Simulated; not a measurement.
# Ni5Si, PBE: a self-consistent calculation at fixed positions

Program: an electronic-structure code (development build), plane waves with its own PAW datasets. The cell is a known structure type with other elements put in, at an estimated volume. It was generated, and needn't be a real material.

## Input

Lengths are in Å, energies in eV and positions fractional. Keys for the starting density, mixing and convergence are left out.

```yaml
crystal:
  lattice:
    - [4.577418, 0.0, 0.0]
    - [-2.288709, 3.964162, 0.0]
    - [0.0, 0.0, 3.731315]
  atoms:
    - { symbol: Ni, position: [0.5, 0.0, 0.5] }
    - { symbol: Ni, position: [0.5, 0.5, 0.5] }
    - { symbol: Ni, position: [0.0, 0.5, 0.5] }
    - { symbol: Si, position: [0.0, 0.0, 0.0] }
    - { symbol: Ni, position: [0.3333, 0.6667, 0.0] }
    - { symbol: Ni, position: [0.6666, 0.3333, 0.0] }
kpoints:
  mp_grid: { grid: [5, 5, 5], shift: [0.0, 0.0, 0.0] }
magnetization:
  spin_polarized: false
scf:
  occupations: { method: methfessel_paxton, width: 0.0444 }
  lower_state_search: "off"
hamiltonian:
  pseudopotentials: { kind: paw }
  xc: pbe
basis:
  ecutwfc: 420
```

## Result

- Free energy: -29832.5383 eV per cell, -4972.0897 eV per atom (its zero depends on the PAW datasets)
- Energy extrapolated to zero smearing: -29832.5378 eV per cell
- Valence electrons: 94
- k-points at the start of the run: 27
- Spin: not polarised

Electrons near each atom are the smooth valence density's integral over a sphere (radii in Å: Ni 1.38, Si 1.40). The spheres may overlap, only waves up to 11 Å⁻¹ are summed, and the values aren't ionic charges.

| Atom | Electrons |
|---|---|
| Ni 1 | 18.32 |
| Ni 2 | 18.32 |
| Ni 3 | 18.32 |
| Si 4 | 2.99 |
| Ni 5 | 18.21 |
| Ni 6 | 18.21 |

Long-wave Fourier components of the smooth valence density, as its integral over the cell times exp(-iG·r), in electrons:

| h k l | d, Å | Re | Im |
|---|---|---|---|
| 0 1 0 | 3.964 | -28.5 | 0.00 |
| 1 0 0 | 3.964 | -28.5 | 0.00 |
| 1 -1 0 | 3.964 | -28.5 | 0.00 |
| 0 0 1 | 3.731 | -13.2 | 0.00 |
| 0 1 1 | 2.717 | 0.70 | 0.00 |
| 0 1 -1 | 2.717 | 0.70 | 0.00 |
| 1 0 1 | 2.717 | 0.69 | 0.00 |
| 1 0 -1 | 2.717 | 0.69 | 0.00 |
| 1 -1 1 | 2.717 | 0.69 | 0.00 |
| 1 -1 -1 | 2.717 | 0.69 | 0.00 |
| 1 1 0 | 2.289 | 11.8 | 0.01 |
| 1 -2 0 | 2.289 | 11.8 | 0.01 |
| 2 -1 0 | 2.289 | 11.8 | 0.01 |
| 0 2 0 | 1.982 | 20.6 | 0.00 |

This state isn't known to be the ground state.
